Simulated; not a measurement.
# B4Sn2I5, revPBE: a self-consistent calculation at fixed positions

Program: an electronic-structure code (development build), plane waves with its own PAW datasets. The cell is a known structure type with other elements put in, then strained and with its atoms displaced. It was generated, and needn't be a real material.

## Input

Lengths are in Å, energies in eV and positions fractional. Keys for the starting density, mixing and convergence are left out.

```yaml
crystal:
  lattice:
    - [-0.024023, 6.495624, 0.028459]
    - [6.207812, -3.2706, -0.03521]
    - [1.251669, 3.212645, -6.974797]
  atoms:
    - { symbol: B, position: [0.383136, 0.595272, 0.840696] }
    - { symbol: B, position: [0.615495, 0.396744, 0.166121] }
    - { symbol: Sn, position: [0.06034, 0.791804, 0.656685] }
    - { symbol: Sn, position: [0.903863, 0.19868, 0.364847] }
    - { symbol: I, position: [0.453366, 0.260996, 0.876979] }
    - { symbol: I, position: [0.03861, 0.712975, 0.148176] }
    - { symbol: I, position: [0.544403, 0.715387, 0.12638] }
    - { symbol: I, position: [0.943146, 0.267609, 0.879783] }
    - { symbol: I, position: [0.497558, 0.493423, 0.506156] }
    - { symbol: B, position: [0.478434, 0.057071, 0.138269] }
    - { symbol: B, position: [0.536307, 0.929744, 0.861313] }
kpoints:
  mp_grid: { grid: [4, 3, 3], shift: [0.0, 0.0, 0.0] }
magnetization:
  spin_polarized: false
scf:
  occupations: { method: fermi_dirac, width: 0.0622 }
  lower_state_search: "off"
hamiltonian:
  pseudopotentials: { kind: paw }
  xc: revpbe
basis:
  ecutwfc: 420
```

## Result

- Free energy: -50268.1977 eV per cell, -4569.8362 eV per atom (its zero depends on the PAW datasets)
- Energy extrapolated to zero smearing: -50268.1456 eV per cell
- Valence electrons: 125
- k-points at the start of the run: 19
- Spin: not polarised

Electrons near each atom are the smooth valence density's integral over a sphere (radii in Å: B 1.15, Sn 1.40, I 1.40). The spheres may overlap, only waves up to 11 Å⁻¹ are summed, and the values aren't ionic charges.

| Atom | Electrons |
|---|---|
| B 1 | 2.30 |
| B 2 | 2.31 |
| Sn 3 | 11.87 |
| Sn 4 | 11.87 |
| I 5 | 15.08 |
| I 6 | 15.08 |
| I 7 | 15.08 |
| I 8 | 15.09 |
| I 9 | 15.10 |
| B 10 | 2.33 |
| B 11 | 2.31 |

Long-wave Fourier components of the smooth valence density, as its integral over the cell times exp(-iG·r), in electrons:

| h k l | d, Å | Re | Im |
|---|---|---|---|
| 0 0 1 | 6.984 | 17.4 | -0.45 |
| 0 1 0 | 6.093 | -16.5 | -0.93 |
| 1 -1 0 | 5.497 | 5.76 | -1.17 |
| 1 0 1 | 5.442 | 5.91 | -0.67 |
| 1 0 0 | 5.154 | -2.25 | 3.51 |
| 1 -1 1 | 5.148 | -2.17 | 2.14 |
| 0 1 1 | 5.069 | 23.9 | 1.45 |
| 0 1 -1 | 4.228 | -13.4 | -2.60 |
| 1 -1 -1 | 3.795 | -21.0 | -0.83 |
| 1 0 2 | 3.756 | -24.5 | 1.92 |
| 0 0 2 | 3.492 | 2.17 | 0.25 |
| 1 -2 0 | 3.483 | -28.9 | -1.53 |
| 1 0 -1 | 3.481 | -9.91 | 0.10 |
| 1 -1 2 | 3.463 | -6.91 | 1.52 |

This state isn't known to be the ground state.
